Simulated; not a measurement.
# SmPTiPbO3, PBE: a self-consistent calculation at fixed positions

Program: an electronic-structure code (development build), plane waves with its own PAW datasets. The cell is a stack of two films. It was generated, and needn't be a real material.

## Input

Lengths are in Å, energies in eV and positions fractional. Keys for the starting density, mixing and convergence are left out.

```yaml
crystal:
  lattice:
    - [4.045877, -0.040489, -0.015727]
    - [-0.040489, 4.057949, -0.055702]
    - [-0.032082, -0.113628, 7.920399]
  atoms:
    - { symbol: Sm, position: [0.796699, 0.794626, 0.164252] }
    - { symbol: P, position: [0.28472, 0.302833, 0.184438] }
    - { symbol: Ti, position: [0.399886, 0.923585, 0.541489] }
    - { symbol: Pb, position: [0.90763, 0.437024, 0.752753] }
    - { symbol: O, position: [0.354227, 0.895393, 0.825567] }
    - { symbol: O, position: [0.890486, 0.909184, 0.589054] }
    - { symbol: O, position: [0.40222, 0.442862, 0.585933] }
kpoints:
  mp_grid: { grid: [5, 5, 3], shift: [0.5, 0.0, 0.0] }
magnetization:
  spin_polarized: false
scf:
  occupations: { method: fermi_dirac }
  lower_state_search: "off"
hamiltonian:
  pseudopotentials: { kind: paw }
  xc: pbe
basis:
  ecutwfc: 420
```

## Result

- Free energy: -25106.7152 eV per cell, -3586.6736 eV per atom (its zero depends on the PAW datasets)
- Energy extrapolated to zero smearing: -25106.3033 eV per cell
- Valence electrons: 65
- k-points at the start of the run: 38
- Spin: not polarised

Electrons near each atom are the smooth valence density's integral over a sphere (radii in Å: Sm 1.40, P 1.39, Ti 1.40, Pb 1.40, O 0.95). The spheres may overlap, only waves up to 11 Å⁻¹ are summed, and the values aren't ionic charges.

| Atom | Electrons |
|---|---|
| Sm 1 | 13.64 |
| P 2 | 4.39 |
| Ti 3 | 11.02 |
| Pb 4 | 11.88 |
| O 5 | 5.44 |
| O 6 | 5.65 |
| O 7 | 5.65 |

Long-wave Fourier components of the smooth valence density, as its integral over the cell times exp(-iG·r), in electrons:

| h k l | d, Å | Re | Im |
|---|---|---|---|
| 0 0 1 | 7.918 | -8.37 | 10.3 |
| 0 1 0 | 4.056 | 4.56 | 12.1 |
| 1 0 0 | 4.045 | 0.00 | 3.78 |
| 0 0 2 | 3.959 | -7.56 | -20.5 |
| 0 1 -1 | 3.652 | -9.10 | 5.50 |
| 1 0 -1 | 3.615 | 0.84 | 5.78 |
| 1 0 1 | 3.590 | 12.3 | 7.44 |
| 0 1 1 | 3.569 | 1.55 | -3.55 |
| 1 -1 0 | 2.893 | 0.32 | -1.74 |
| 0 1 -2 | 2.874 | 2.50 | 3.36 |
| 1 0 -2 | 2.841 | -17.0 | -7.16 |
| 1 1 0 | 2.836 | -11.3 | -3.40 |
| 1 0 2 | 2.818 | -3.47 | -8.85 |
| 0 1 2 | 2.794 | 14.7 | -0.43 |

This state isn't known to be the ground state.
